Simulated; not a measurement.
# Mg4Pr2, PBE: a self-consistent calculation at fixed positions

Program: an electronic-structure code (development build), plane waves with its own PAW datasets. The cell is a known structure type with other elements put in, then strained and with its atoms displaced. It was generated, and needn't be a real material.

## Input

Lengths are in Å, energies in eV and positions fractional. Keys for the starting density, mixing and convergence are left out.

```yaml
crystal:
  lattice:
    - [-2.295684, 3.763087, 4.05228]
    - [4.696131, 0.04721, 0.017583]
    - [2.370719, 3.532051, -3.790707]
  atoms:
    - { symbol: Mg, position: [0.186591, 0.16212, 0.906057] }
    - { symbol: Mg, position: [0.601467, 0.150774, 0.350425] }
    - { symbol: Mg, position: [0.80887, 0.842694, 0.088341] }
    - { symbol: Mg, position: [0.38987, 0.860225, 0.688161] }
    - { symbol: Pr, position: [0.768911, 0.515893, 0.748463] }
    - { symbol: Pr, position: [0.232889, 0.459473, 0.291412] }
kpoints:
  mp_grid: { grid: [3, 5, 4], shift: [0.0, 0.5, 0.5] }
magnetization:
  spin_polarized: false
scf:
  occupations: { method: fermi_dirac }
  lower_state_search: "off"
hamiltonian:
  pseudopotentials: { kind: paw }
  xc: pbe
basis:
  ecutwfc: 420
```

## Result

- Free energy: -21560.4010 eV per cell, -3593.4002 eV per atom (its zero depends on the PAW datasets)
- Energy extrapolated to zero smearing: -21559.9384 eV per cell
- Valence electrons: 66
- k-points at the start of the run: 30
- Spin: not polarised

Electrons near each atom are the smooth valence density's integral over a sphere (radii in Å: Mg 1.40, Pr 1.40). The spheres may overlap, only waves up to 11 Å⁻¹ are summed, and the values aren't ionic charges.

| Atom | Electrons |
|---|---|
| Mg 1 | 9.20 |
| Mg 2 | 9.26 |
| Mg 3 | 9.21 |
| Mg 4 | 9.28 |
| Pr 5 | 10.53 |
| Pr 6 | 10.52 |

Long-wave Fourier components of the smooth valence density, as its integral over the cell times exp(-iG·r), in electrons:

| h k l | d, Å | Re | Im |
|---|---|---|---|
| 1 0 0 | 5.536 | -5.09 | -0.30 |
| 0 0 1 | 5.157 | 3.67 | 1.62 |
| 0 1 0 | 4.040 | 3.01 | -1.70 |
| 1 -1 -1 | 4.018 | 6.94 | 1.51 |
| 0 1 1 | 3.982 | -1.77 | 2.54 |
| 1 0 -1 | 3.923 | 9.50 | 1.45 |
| 1 -1 0 | 3.910 | 1.22 | -0.59 |
| 1 0 1 | 3.640 | 12.8 | 0.93 |
| 1 1 0 | 2.859 | -10.9 | -0.18 |
| 2 -1 -1 | 2.816 | -8.06 | -0.47 |
| 1 1 1 | 2.780 | 20.8 | -2.08 |
| 2 0 0 | 2.768 | -16.1 | 0.02 |
| 1 -1 -2 | 2.735 | 9.04 | 1.50 |
| 0 1 -1 | 2.725 | 8.06 | 1.06 |

This state isn't known to be the ground state.
